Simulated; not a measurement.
# Na2O6Fe4, PBE +U: a self-consistent calculation at fixed positions

Program: an electronic-structure code (development build), plane waves with its own PAW datasets. The cell matches entry 1529899 of the Crystallography Open Database, at 1.018 times its volume per atom.

## Input

Lengths are in Å, energies in eV and positions fractional. Keys for the starting density, mixing and convergence are left out.

```yaml
crystal:
  lattice:
    - [3.06527979, 0.0, 0.0]
    - [-1.53263989, 2.65461076, 0.0]
    - [0.0, 0.0, 15.64932471]
  atoms:
    - { symbol: Na, position: [0.0, 0.0, 0.25] }
    - { symbol: Na, position: [0.0, 0.0, 0.75] }
    - { symbol: O, position: [0.33333, 0.66667, 0.3325] }
    - { symbol: O, position: [0.33333, 0.66667, 0.8325] }
    - { symbol: O, position: [0.66667, 0.33333, 0.1675] }
    - { symbol: O, position: [0.66667, 0.33333, 0.6675] }
    - { symbol: O, position: [0.0, 0.0, 0.0] }
    - { symbol: O, position: [0.0, 0.0, 0.5] }
    - { symbol: Fe, position: [0.33333, 0.66667, 0.08235], spin: 4.0 }
    - { symbol: Fe, position: [0.33333, 0.66667, 0.58235], spin: 4.0 }
    - { symbol: Fe, position: [0.66667, 0.33333, 0.41765], spin: 4.0 }
    - { symbol: Fe, position: [0.66667, 0.33333, 0.91765], spin: 4.0 }
kpoints:
  mp_grid: { grid: [7, 7, 2], shift: [0.0, 0.0, 0.0] }
magnetization:
  spin_polarized: true
scf:
  occupations: { method: fermi_dirac, width: 0.0832 }
hamiltonian:
  pseudopotentials: { kind: paw }
  xc: pbe
  hubbard:
    projectors: all-electron-ortho-atomic
    sites: [{ species: Fe, l: d, u: 6.73, j: 0.82 }]
basis:
  ecutwfc: 420
```

## Result

- Free energy: -24288.9350 eV per cell, -2024.0779 eV per atom (its zero depends on the PAW datasets)
- Energy extrapolated to zero smearing: -24288.8550 eV per cell
- Valence electrons: 118
- k-points at the start of the run: 50 (the crystal's symmetry wasn't imposed)
- Spin: collinear
- Total spin moment of the cell: about 14.0 μB

Electrons near each atom are the smooth valence density's integral over a sphere (radii in Å: Na 1.40, O 0.95, Fe 1.40). The spheres may overlap, only waves up to 11 Å⁻¹ are summed, and the values aren't ionic charges. The spin moments are the program's own, from other spheres that don't overlap.

| Atom | Electrons | Spin moment, μB |
|---|---|---|
| Na 1 | 8.91 | 0.00 |
| Na 2 | 8.91 | 0.00 |
| O 3 | 5.59 | -0.24 |
| O 4 | 5.59 | -0.24 |
| O 5 | 5.59 | -0.24 |
| O 6 | 5.59 | -0.24 |
| O 7 | 5.69 | 0.03 |
| O 8 | 5.69 | 0.03 |
| Fe 9 | 15.24 | 3.44 |
| Fe 10 | 15.24 | 3.44 |
| Fe 11 | 15.24 | 3.44 |
| Fe 12 | 15.24 | 3.44 |

Long-wave Fourier components of the smooth valence density, as its integral over the cell times exp(-iG·r), in electrons:

| h k l | d, Å | Re | Im |
|---|---|---|---|
| 0 0 2 | 7.825 | 13.3 | 0.00 |
| 0 0 4 | 3.912 | -9.35 | 0.00 |
| 0 1 0 | 2.655 | -8.25 | 0.01 |
| 1 0 0 | 2.655 | -8.28 | 0.03 |
| 1 -1 0 | 2.655 | -8.25 | 0.01 |
| 0 1 -1 | 2.617 | -0.07 | 0.03 |
| 1 -1 -1 | 2.617 | 0.07 | -0.03 |
| 0 0 6 | 2.608 | -30.1 | 0.00 |
| 0 1 2 | 2.514 | 7.57 | -0.04 |
| 0 1 -2 | 2.514 | -29.3 | 0.00 |
| 1 0 2 | 2.514 | -29.4 | 0.00 |
| 1 0 -2 | 2.514 | 7.56 | -0.08 |
| 1 -1 2 | 2.514 | 7.57 | -0.04 |
| 1 -1 -2 | 2.514 | -29.3 | 0.00 |

This state isn't known to be the ground state.
